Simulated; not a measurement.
# Sb2, r2SCAN: a self-consistent calculation at fixed positions

Program: an electronic-structure code (development build), plane waves with its own PAW datasets. The cell is strained, with displaced atoms. It was generated, and needn't be a real material.

## Input

Lengths are in Å, energies in eV and positions fractional. Keys for the starting density, mixing and convergence are left out.

```yaml
crystal:
  lattice:
    - [-2.297602, 4.560435, 2.287872]
    - [2.27962, 0.001616, 2.266658]
    - [2.293551, 2.28435, -0.012316]
  atoms:
    - { symbol: Sb, position: [0.02904, 0.037835, 0.988604] }
    - { symbol: Sb, position: [0.546659, 0.518293, 0.976669] }
kpoints:
  mp_grid: { grid: [4, 7, 7], shift: [0.5, 0.5, 0.0] }
magnetization:
  spin_polarized: false
scf:
  occupations: { method: fermi_dirac, width: 0.1108 }
  lower_state_search: "off"
hamiltonian:
  pseudopotentials: { kind: paw }
  xc: r2scan
basis:
  ecutwfc: 500
```

## Result

- Free energy: -12997.0854 eV per cell, -6498.5427 eV per atom (its zero depends on the PAW datasets)
- Energy extrapolated to zero smearing: -12997.0567 eV per cell
- Valence electrons: 30
- k-points at the start of the run: 98
- Spin: not polarised

Electrons near each atom are the smooth valence density's integral over a sphere (radii in Å: Sb 1.40). The spheres may overlap, only waves up to 11 Å⁻¹ are summed, and the values aren't ionic charges.

| Atom | Electrons |
|---|---|
| Sb 1 | 13.06 |
| Sb 2 | 13.06 |

Long-wave Fourier components of the smooth valence density, as its integral over the cell times exp(-iG·r), in electrons:

| h k l | d, Å | Re | Im |
|---|---|---|---|
| 1 0 0 | 5.286 | 0.32 | 1.32 |
| 1 0 1 | 2.757 | 0.04 | 0.29 |
| 0 1 1 | 2.755 | -0.11 | -1.62 |
| 0 1 0 | 2.742 | -0.18 | -0.99 |
| 0 0 1 | 2.648 | 15.7 | 1.72 |
| 2 0 0 | 2.643 | 13.9 | -7.19 |
| 1 1 1 | 2.629 | 15.0 | -4.71 |
| 1 -1 0 | 2.627 | 15.6 | -0.96 |
| 1 -1 -1 | 2.291 | 13.3 | -2.29 |
| 2 0 1 | 2.282 | 12.6 | -4.85 |
| 1 1 0 | 2.278 | 12.4 | -5.45 |
| 1 0 -1 | 2.107 | 0.39 | 1.09 |
| 2 -1 0 | 2.093 | 0.62 | 2.01 |
| 2 1 1 | 2.089 | 0.08 | 0.13 |

This state isn't known to be the ground state.
